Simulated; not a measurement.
# V4Li4O6, PBE +U: a self-consistent calculation at fixed positions

Program: an electronic-structure code (development build), plane waves with its own PAW datasets. The cell is a known structure type with other elements put in, at an estimated volume. It was generated, and needn't be a real material.

## Input

Lengths are in Å, energies in eV and positions fractional. Keys for the starting density, mixing and convergence are left out.

```yaml
crystal:
  lattice:
    - [5.27798536, 0.0, 0.0]
    - [0.0, 5.39769277, 0.0]
    - [-2.4692906, 0.0, 4.73337373]
  atoms:
    - { symbol: V, position: [0.335, 0.122, 0.073], spin: 2.0 }
    - { symbol: V, position: [0.665, 0.622, 0.427], spin: 2.0 }
    - { symbol: V, position: [0.665, 0.878, 0.927], spin: 2.0 }
    - { symbol: V, position: [0.335, 0.378, 0.573], spin: 2.0 }
    - { symbol: Li, position: [0.152, 0.846, 0.411] }
    - { symbol: Li, position: [0.848, 0.346, 0.089] }
    - { symbol: Li, position: [0.848, 0.154, 0.589] }
    - { symbol: Li, position: [0.152, 0.654, 0.911] }
    - { symbol: O, position: [0.372, 0.425, 0.247] }
    - { symbol: O, position: [0.628, 0.925, 0.253] }
    - { symbol: O, position: [0.628, 0.575, 0.753] }
    - { symbol: O, position: [0.372, 0.075, 0.747] }
    - { symbol: O, position: [0.0, 0.0, 0.0] }
    - { symbol: O, position: [0.0, 0.5, 0.5] }
kpoints:
  mp_grid: { grid: [4, 4, 4], shift: [0.5, 0.5, 0.0] }
magnetization:
  spin_polarized: true
scf:
  occupations: { method: fermi_dirac }
hamiltonian:
  pseudopotentials: { kind: paw }
  xc: pbe
  hubbard:
    projectors: all-electron-ortho-atomic
    sites: [{ species: V, l: d, u_eff: 4.59 }]
basis:
  ecutwfc: 420
```

## Result

- Free energy: -15860.0251 eV per cell, -1132.8589 eV per atom (its zero depends on the PAW datasets)
- Energy extrapolated to zero smearing: -15860.0004 eV per cell
- Valence electrons: 100
- k-points at the start of the run: 32 (the crystal's symmetry wasn't imposed)
- Spin: collinear
- Total spin moment of the cell: about 0.0 μB

Electrons near each atom are the smooth valence density's integral over a sphere (radii in Å: V 1.40, Li 1.40, O 0.95). The spheres may overlap, only waves up to 11 Å⁻¹ are summed, and the values aren't ionic charges. The spin moments are the program's own, from other spheres that don't overlap.

| Atom | Electrons | Spin moment, μB |
|---|---|---|
| V 1 | 14.27 | -1.55 |
| V 2 | 14.27 | -1.55 |
| V 3 | 14.27 | 1.55 |
| V 4 | 14.27 | 1.55 |
| Li 5 | 3.12 | 0.00 |
| Li 6 | 3.12 | 0.00 |
| Li 7 | 3.12 | 0.00 |
| Li 8 | 3.12 | 0.00 |
| O 9 | 5.97 | 0.02 |
| O 10 | 5.97 | 0.02 |
| O 11 | 5.97 | -0.02 |
| O 12 | 5.97 | -0.02 |
| O 13 | 5.93 | 0.00 |
| O 14 | 5.93 | 0.00 |

Long-wave Fourier components of the smooth valence density, as its integral over the cell times exp(-iG·r), in electrons:

| h k l | d, Å | Re | Im |
|---|---|---|---|
| 1 0 0 | 4.679 | -20.4 | 0.00 |
| 0 1 1 | 3.559 | 29.8 | 0.00 |
| 0 1 -1 | 3.559 | 29.8 | 0.00 |
| 1 1 0 | 3.536 | -23.3 | 0.00 |
| 1 -1 0 | 3.536 | 23.3 | 0.00 |
| 1 1 -1 | 3.474 | -4.63 | 0.00 |
| 1 -1 -1 | 3.474 | -4.63 | 0.00 |
| 0 2 0 | 2.699 | 17.3 | 0.00 |
| 1 0 -2 | 2.666 | 28.5 | 0.00 |
| 1 1 1 | 2.452 | -2.78 | 0.00 |
| 1 -1 1 | 2.452 | -2.78 | 0.00 |
| 1 1 -2 | 2.390 | -8.43 | 0.00 |
| 1 -1 -2 | 2.390 | 8.43 | 0.00 |
| 2 1 -1 | 2.370 | 7.21 | 0.00 |

This state isn't known to be the ground state.
